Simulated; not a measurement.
# O18P6K2Ni2, a composed functional +U: a self-consistent calculation at fixed positions

Program: an electronic-structure code (development build), plane waves with its own PAW datasets. The cell is disordered. It was generated, and needn't be a real material.

## Input

Lengths are in Å, energies in eV and positions fractional. Keys for the starting density, mixing and convergence are left out.

```yaml
crystal:
  lattice:
    - [7.036047, -1.043919, 0.00184]
    - [2.070406, 6.842749, -0.445277]
    - [-0.297619, 1.588111, 8.934793]
  atoms:
    - { symbol: O, position: [0.101835, 0.246895, 0.561602] }
    - { symbol: O, position: [0.208025, 0.774325, 0.686088] }
    - { symbol: O, position: [0.93978, 0.206588, 0.149367] }
    - { symbol: O, position: [0.116314, 0.312151, 0.319429] }
    - { symbol: O, position: [0.077418, 0.439453, 0.101182] }
    - { symbol: O, position: [0.470305, 0.130924, 0.266199] }
    - { symbol: P, position: [0.660797, 0.309321, 0.985927] }
    - { symbol: P, position: [0.38357, 0.80196, 0.468549] }
    - { symbol: P, position: [0.107206, 0.762831, 0.111836] }
    - { symbol: P, position: [0.79666, 0.318736, 0.715468] }
    - { symbol: P, position: [0.69047, 0.998843, 0.838227] }
    - { symbol: P, position: [0.113297, 0.577097, 0.507197] }
    - { symbol: O, position: [0.756585, 0.849186, 0.516207] }
    - { symbol: O, position: [0.615449, 0.100034, 0.580916] }
    - { symbol: O, position: [0.348172, 0.137906, 0.468928] }
    - { symbol: O, position: [0.197381, 0.573216, 0.91253] }
    - { symbol: O, position: [0.915319, 0.502643, 0.898163] }
    - { symbol: O, position: [0.590367, 0.959632, 0.083049] }
    - { symbol: K, position: [0.723799, 0.578014, 0.269593] }
    - { symbol: K, position: [0.22318, 0.137958, 0.895363] }
    - { symbol: O, position: [0.952007, 0.955042, 0.686763] }
    - { symbol: O, position: [0.646955, 0.615596, 0.605358] }
    - { symbol: O, position: [0.374488, 0.383526, 0.130988] }
    - { symbol: O, position: [0.907317, 0.670118, 0.695685] }
    - { symbol: O, position: [0.833457, 0.210337, 0.479332] }
    - { symbol: O, position: [0.364013, 0.420808, 0.377723] }
    - { symbol: Ni, position: [0.509997, 0.674772, 0.849314], spin: 2.0 }
    - { symbol: Ni, position: [0.011071, 0.948233, 0.360711], spin: -2.0 }
kpoints:
  mp_grid: { grid: [3, 3, 2], shift: [0.5, 0.0, 0.5] }
magnetization:
  spin_polarized: true
scf:
  occupations: { method: cold, width: 0.1703 }
hamiltonian:
  pseudopotentials: { kind: paw }
  xc: { exchange: { rpw86: 0.19, slater: 0.81 }, correlation: pbe }
  hubbard:
    projectors: all-electron-ortho-atomic
    sites: [{ species: Ni, l: d, u_eff: 2.26 }]
basis:
  ecutwfc: 420
```

## Result

- Free energy: -28702.6699 eV per cell, -1025.0954 eV per atom (its zero depends on the PAW datasets)
- Energy extrapolated to zero smearing: -28702.6852 eV per cell
- Valence electrons: 192
- k-points at the start of the run: 9
- Spin: collinear
- Total spin moment of the cell: about 1.1 μB

Electrons near each atom are the smooth valence density's integral over a sphere (radii in Å: O 0.95, P 1.39, K 1.40, Ni 1.38). The spheres may overlap, only waves up to 11 Å⁻¹ are summed, and the values aren't ionic charges. The spin moments are the program's own, from other spheres that don't overlap.

| Atom | Electrons | Spin moment, μB |
|---|---|---|
| O 1 | 5.18 | 0.22 |
| O 2 | 5.21 | 0.12 |
| O 3 | 5.20 | -0.28 |
| O 4 | 5.11 | 0.75 |
| O 5 | 5.13 | -0.18 |
| O 6 | 5.07 | -0.81 |
| P 7 | 3.77 | 0.00 |
| P 8 | 3.71 | -0.03 |
| P 9 | 3.66 | 0.41 |
| P 10 | 3.77 | 0.00 |
| P 11 | 3.82 | 0.02 |
| P 12 | 3.72 | -0.07 |
| O 13 | 5.15 | -0.93 |
| O 14 | 5.16 | -0.50 |
| O 15 | 5.11 | 0.50 |
| O 16 | 5.16 | 0.76 |
| O 17 | 5.19 | 0.23 |
| O 18 | 5.22 | 0.14 |
| K 19 | 7.79 | 0.00 |
| K 20 | 7.79 | 0.00 |
| O 21 | 5.14 | -0.95 |
| O 22 | 5.24 | 0.20 |
| O 23 | 5.12 | 0.64 |
| O 24 | 5.15 | 0.14 |
| O 25 | 5.16 | -0.69 |
| O 26 | 5.14 | 1.04 |
| Ni 27 | 16.76 | 1.14 |
| Ni 28 | 16.80 | -1.14 |

Long-wave Fourier components of the smooth valence density, as the integral over the cell of the density times exp(-iG·r), in electrons:

| h k l | d, Å | Re | Im |
|---|---|---|---|
| 0 0 1 | 9.013 | -14.2 | 2.01 |
| 0 1 0 | 7.046 | 1.41 | 2.74 |
| 1 0 0 | 7.018 | 12.2 | 0.17 |
| 0 1 1 | 5.862 | -48.1 | -6.14 |
| 1 0 -1 | 5.745 | -5.31 | 5.08 |
| 1 1 0 | 5.401 | -0.68 | -3.69 |
| 1 0 1 | 5.351 | -23.2 | -16.4 |
| 0 1 -1 | 5.286 | 2.82 | 9.59 |
| 1 1 1 | 4.685 | 5.37 | -4.39 |
| 1 -1 0 | 4.633 | 18.4 | 12.8 |
| 1 1 -1 | 4.582 | -20.9 | -11.0 |
| 0 0 2 | 4.507 | 1.64 | 16.6 |
| 1 -1 -1 | 4.333 | -8.74 | 20.7 |
| 0 1 2 | 3.994 | -3.61 | -12.5 |

This state isn't known to be the ground state.
